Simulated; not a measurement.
# F12Sn2Cu2, PBE: a self-consistent calculation at fixed positions

Program: an electronic-structure code (development build), plane waves with its own PAW datasets. The cell is a slab in vacuum. It was generated, and needn't be a real material.

## Input

Lengths are in Å, energies in eV and positions fractional. Keys for the starting density, mixing and convergence are left out.

```yaml
crystal:
  lattice:
    - [4.97145, 0.0, 0.0]
    - [2.33543, 4.821399, 0.0]
    - [0.0, 0.0, 21.361093]
  atoms:
    - { symbol: F, position: [0.130997, 0.590309, 0.115311] }
    - { symbol: F, position: [0.678184, 0.363811, 0.323197] }
    - { symbol: F, position: [0.593785, 0.219018, 0.016888] }
    - { symbol: F, position: [0.137628, 0.981693, 0.223708] }
    - { symbol: F, position: [0.741017, 0.498256, 0.18905] }
    - { symbol: F, position: [0.28734, 0.270143, 0.399608] }
    - { symbol: F, position: [0.560078, 0.067814, 0.145785] }
    - { symbol: F, position: [0.103236, 0.834801, 0.356521] }
    - { symbol: Sn, position: [0.134612, 0.306297, 0.164439] }
    - { symbol: Sn, position: [0.700338, 0.049035, 0.376279] }
    - { symbol: Cu, position: [0.855847, 0.926525, 0.065591] }
    - { symbol: Cu, position: [0.41396, 0.668321, 0.271141] }
    - { symbol: F, position: [0.038075, 0.132625, 0.093237] }
    - { symbol: F, position: [0.595403, 0.891266, 0.301942] }
    - { symbol: F, position: [0.653549, 0.696605, 0.035352] }
    - { symbol: F, position: [0.23482, 0.446213, 0.24593] }
kpoints:
  mp_grid: { grid: [4, 4, 1], shift: [0.0, 0.0, 0.0] }
magnetization:
  spin_polarized: false
scf:
  occupations: { method: fermi_dirac }
  lower_state_search: "off"
hamiltonian:
  pseudopotentials: { kind: paw }
  xc: pbe
basis:
  ecutwfc: 420
```

## Result

- Free energy: -34993.4921 eV per cell, -2187.0933 eV per atom (its zero depends on the PAW datasets)
- Energy extrapolated to zero smearing: -34993.3649 eV per cell
- Valence electrons: 150
- k-points at the start of the run: 10
- Spin: not polarised

Electrons near each atom are the smooth valence density's integral over a sphere (radii in Å: F 0.96, Sn 1.40, Cu 1.40). The spheres may overlap, only waves up to 11 Å⁻¹ are summed, and the values aren't ionic charges.

| Atom | Electrons |
|---|---|
| F 1 | 6.79 |
| F 2 | 6.73 |
| F 3 | 6.54 |
| F 4 | 6.70 |
| F 5 | 6.77 |
| F 6 | 6.67 |
| F 7 | 6.72 |
| F 8 | 6.72 |
| Sn 9 | 13.15 |
| Sn 10 | 12.74 |
| Cu 11 | 18.90 |
| Cu 12 | 18.99 |
| F 13 | 6.78 |
| F 14 | 6.75 |
| F 15 | 6.52 |
| F 16 | 6.75 |

Long-wave Fourier components of the smooth valence density, as its integral over the cell times exp(-iG·r), in electrons:

| h k l | d, Å | Re | Im |
|---|---|---|---|
| 0 0 1 | 21.361 | 29.8 | -107 |
| 0 0 2 | 10.681 | -24.1 | -15.7 |
| 0 0 3 | 7.120 | 20.1 | -19.4 |
| 0 0 4 | 5.340 | -9.53 | -27.1 |
| 0 1 0 | 4.821 | 14.1 | 1.34 |
| 0 1 1 | 4.703 | 8.67 | -0.82 |
| 0 1 -1 | 4.703 | 1.93 | 3.57 |
| 1 0 0 | 4.474 | -4.79 | 5.87 |
| 0 1 2 | 4.394 | 16.7 | -6.57 |
| 0 1 -2 | 4.394 | 24.1 | -8.86 |
| 1 0 1 | 4.379 | 7.31 | 18.5 |
| 1 0 -1 | 4.379 | 20.8 | 6.46 |
| 1 1 0 | 4.362 | 6.19 | 17.7 |
| 1 1 1 | 4.274 | -1.25 | -2.26 |

This state isn't known to be the ground state.
